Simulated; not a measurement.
# Se8Sn2Cd2Cu4, PBE: a self-consistent calculation at fixed positions

Program: an electronic-structure code (development build), plane waves with its own PAW datasets. The cell is a slab in vacuum. It was generated, and needn't be a real material.

## Input

Lengths are in Å, energies in eV and positions fractional. Keys for the starting density, mixing and convergence are left out.

```yaml
crystal:
  lattice:
    - [6.942273, 0.0, 0.0]
    - [2.387216, 5.306342, 0.0]
    - [0.0, 0.0, 24.57826256]
  atoms:
    - { symbol: Se, position: [0.785731, 0.369121, 0.32394119] }
    - { symbol: Se, position: [0.198613, 0.169406, 0.53783182] }
    - { symbol: Se, position: [0.68882, 0.363924, 0.47713389] }
    - { symbol: Se, position: [0.061057, 0.248132, 0.69832298] }
    - { symbol: Se, position: [0.005183, 0.718536, 0.43396616] }
    - { symbol: Se, position: [0.410828, 0.53165, 0.64368677] }
    - { symbol: Se, position: [0.422073, 0.054548, 0.36546306] }
    - { symbol: Se, position: [0.818199, 0.859878, 0.5734252] }
    - { symbol: Sn, position: [0.156046, 0.428585, 0.35259644] }
    - { symbol: Sn, position: [0.500594, 0.26666, 0.56095269] }
    - { symbol: Cd, position: [0.33957, 0.824654, 0.45924054] }
    - { symbol: Cd, position: [0.736429, 0.660445, 0.65458004] }
    - { symbol: Cu, position: [0.535493, 0.718556, 0.30167703] }
    - { symbol: Cu, position: [0.953488, 0.544869, 0.50338978] }
    - { symbol: Cu, position: [0.730202, 0.118909, 0.40192066] }
    - { symbol: Cu, position: [0.14711, 0.93218, 0.62277476] }
kpoints:
  mp_grid: { grid: [3, 4, 1], shift: [0.5, 0.5, 0.0] }
magnetization:
  spin_polarized: false
scf:
  occupations: { method: fermi_dirac }
hamiltonian:
  pseudopotentials: { kind: paw }
  xc: pbe
basis:
  ecutwfc: 420
```

## Result

- Free energy: -98810.5841 eV per cell, -6175.6615 eV per atom (its zero depends on the PAW datasets)
- Energy extrapolated to zero smearing: -98810.4386 eV per cell
- Valence electrons: 272
- k-points at the start of the run: 6
- Spin: not polarised

Electrons near each atom are the smooth valence density's integral over a sphere (radii in Å: Se 1.40, Sn 1.40, Cd 1.40, Cu 1.40). The spheres may overlap, only waves up to 11 Å⁻¹ are summed, and the values aren't ionic charges.

| Atom | Electrons |
|---|---|
| Se 1 | 15.12 |
| Se 2 | 15.17 |
| Se 3 | 15.11 |
| Se 4 | 14.78 |
| Se 5 | 15.35 |
| Se 6 | 15.05 |
| Se 7 | 15.32 |
| Se 8 | 15.15 |
| Sn 9 | 12.40 |
| Sn 10 | 12.40 |
| Cd 11 | 18.64 |
| Cd 12 | 18.68 |
| Cu 13 | 18.51 |
| Cu 14 | 18.99 |
| Cu 15 | 18.58 |
| Cu 16 | 18.38 |

Long-wave Fourier components of the smooth valence density, as its integral over the cell times exp(-iG·r), in electrons:

| h k l | d, Å | Re | Im |
|---|---|---|---|
| 0 0 1 | 24.578 | -198 | -6.17 |
| 0 0 2 | 12.289 | 47.7 | 4.23 |
| 0 0 3 | 8.193 | 46.4 | 1.53 |
| 1 0 0 | 6.331 | 3.29 | 11.9 |
| 0 0 4 | 6.145 | -34.3 | 0.41 |
| 1 0 1 | 6.131 | 7.53 | 18.6 |
| 1 0 -1 | 6.131 | -22.5 | -31.9 |
| 1 0 2 | 5.628 | 1.88 | -19.2 |
| 1 0 -2 | 5.628 | 29.5 | 13.9 |
| 0 1 0 | 5.306 | -10.6 | 6.30 |
| 1 1 0 | 5.268 | -8.32 | -30.0 |
| 0 1 1 | 5.187 | -1.13 | -4.22 |
| 0 1 -1 | 5.187 | 5.05 | -5.64 |
| 1 1 1 | 5.151 | 6.12 | 7.01 |

This state isn't known to be the ground state.
